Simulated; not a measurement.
# Tm3HgIn, a composed functional: a self-consistent calculation at fixed positions

Program: an electronic-structure code (development build), plane waves with its own PAW datasets. The cell is a known structure type with other elements put in, at an estimated volume. It was generated, and needn't be a real material.

## Input

Lengths are in Å, energies in eV and positions fractional. Keys for the starting density, mixing and convergence are left out.

```yaml
crystal:
  lattice:
    - [4.893583, 0.0, 0.0]
    - [0.0, 4.893583, 0.0]
    - [0.0, 0.0, 4.893583]
  atoms:
    - { symbol: Tm, position: [0.5, 0.5, 0.0] }
    - { symbol: Tm, position: [0.0, 0.5, 0.5] }
    - { symbol: Tm, position: [0.5, 0.0, 0.5] }
    - { symbol: Hg, position: [0.5, 0.5, 0.5] }
    - { symbol: In, position: [0.0, 0.0, 0.0] }
kpoints:
  mp_grid: { grid: [4, 4, 4], shift: [0.5, 0.5, 0.5] }
magnetization:
  spin_polarized: false
scf:
  occupations: { method: fermi_dirac, width: 0.0123 }
hamiltonian:
  pseudopotentials: { kind: paw }
  xc: { exchange: r2scan, correlation: pbesol }
basis:
  ecutwfc: 500
```

## Result

- Free energy: -58257.7005 eV per cell, -11651.5401 eV per atom (its zero depends on the PAW datasets)
- Energy extrapolated to zero smearing: -58257.6924 eV per cell
- Valence electrons: 102
- k-points at the start of the run: 32 (the crystal's symmetry wasn't imposed)
- Spin: not polarised

Electrons near each atom are the smooth valence density's integral over a sphere (radii in Å: Tm 1.40, Hg 1.40, In 1.40). The spheres may overlap, only waves up to 11 Å⁻¹ are summed, and the values aren't ionic charges.

| Atom | Electrons |
|---|---|
| Tm 1 | 21.24 |
| Tm 2 | 21.24 |
| Tm 3 | 21.24 |
| Hg 4 | 19.79 |
| In 5 | 11.47 |

Long-wave Fourier components of the smooth valence density, as its integral over the cell times exp(-iG·r), in electrons:

| h k l | d, Å | Re | Im |
|---|---|---|---|
| 0 0 1 | 4.894 | -25.5 | 0.00 |
| 0 1 0 | 4.894 | -25.5 | 0.00 |
| 1 0 0 | 4.894 | -25.5 | 0.00 |
| 0 1 1 | 3.460 | 5.45 | 0.00 |
| 0 1 -1 | 3.460 | 5.44 | 0.00 |
| 1 0 1 | 3.460 | 5.44 | 0.00 |
| 1 0 -1 | 3.460 | 5.45 | 0.00 |
| 1 1 0 | 3.460 | 5.44 | 0.00 |
| 1 -1 0 | 3.460 | 5.45 | 0.00 |
| 1 1 1 | 2.825 | 41.0 | 0.00 |
| 1 1 -1 | 2.825 | 41.0 | 0.00 |
| 1 -1 1 | 2.825 | 41.0 | 0.00 |
| 1 -1 -1 | 2.825 | 41.0 | 0.00 |
| 0 0 2 | 2.447 | 57.8 | 0.00 |

This state isn't known to be the ground state.
